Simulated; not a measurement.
# Rb2Sn2Sb2, revPBE: a self-consistent calculation at fixed positions

Program: an electronic-structure code (development build), plane waves with its own PAW datasets. The cell is a known structure type with other elements put in, at an estimated volume, with no exact symmetry. It was generated, and needn't be a real material.

## Input

Lengths are in Å, energies in eV and positions fractional. Keys for the starting density, mixing and convergence are left out.

```yaml
crystal:
  lattice:
    - [2.2614487, 3.87838853, -0.04501602]
    - [-2.29625289, 3.89848212, -0.00481269]
    - [-0.12144978, -0.08690701, 13.66503587]
  atoms:
    - { symbol: Rb, position: [0.19057, 0.420257, 0.682678] }
    - { symbol: Rb, position: [0.645841, 0.66354, 0.225806] }
    - { symbol: Sn, position: [0.981332, 0.054571, 0.998412] }
    - { symbol: Sn, position: [0.044601, 0.017201, 0.519639] }
    - { symbol: Sb, position: [0.359713, 0.316187, 0.37028] }
    - { symbol: Sb, position: [0.719663, 0.557746, 0.911947] }
kpoints:
  mp_grid: { grid: [5, 5, 2], shift: [0.5, 0.5, 0.5] }
magnetization:
  spin_polarized: false
scf:
  occupations: { method: gaussian, width: 0.0115 }
  lower_state_search: "off"
hamiltonian:
  pseudopotentials: { kind: paw }
  xc: revpbe
basis:
  ecutwfc: 420
```

## Result

- Free energy: -31584.5872 eV per cell, -5264.0979 eV per atom (its zero depends on the PAW datasets)
- Energy extrapolated to zero smearing: -31584.5870 eV per cell
- Valence electrons: 76
- k-points at the start of the run: 25
- Spin: not polarised

Electrons near each atom are the smooth valence density's integral over a sphere (radii in Å: Rb 1.40, Sn 1.40, Sb 1.40). The spheres may overlap, only waves up to 11 Å⁻¹ are summed, and the values aren't ionic charges.

| Atom | Electrons |
|---|---|
| Rb 1 | 7.49 |
| Rb 2 | 7.51 |
| Sn 3 | 12.41 |
| Sn 4 | 12.08 |
| Sb 5 | 13.02 |
| Sb 6 | 13.33 |

Long-wave Fourier components of the smooth valence density, as its integral over the cell times exp(-iG·r), in electrons:

| h k l | d, Å | Re | Im |
|---|---|---|---|
| 0 0 1 | 13.663 | 0.33 | -1.82 |
| 0 0 2 | 6.831 | 17.6 | 14.8 |
| 0 0 3 | 4.554 | 11.6 | 11.9 |
| 0 1 0 | 3.947 | -2.94 | -8.27 |
| 1 0 0 | 3.916 | 9.15 | -0.08 |
| 1 1 0 | 3.888 | 5.96 | -8.52 |
| 0 1 1 | 3.801 | -6.36 | 6.97 |
| 1 0 -1 | 3.787 | 4.37 | 10.8 |
| 0 1 -1 | 3.783 | -2.42 | 11.8 |
| 1 1 -1 | 3.752 | -1.14 | -17.8 |
| 1 0 1 | 3.743 | -0.34 | 30.6 |
| 1 1 1 | 3.727 | 8.41 | -14.0 |
| 0 1 2 | 3.431 | 23.7 | -14.7 |
| 1 0 -2 | 3.430 | 22.6 | 13.1 |

This state isn't known to be the ground state.
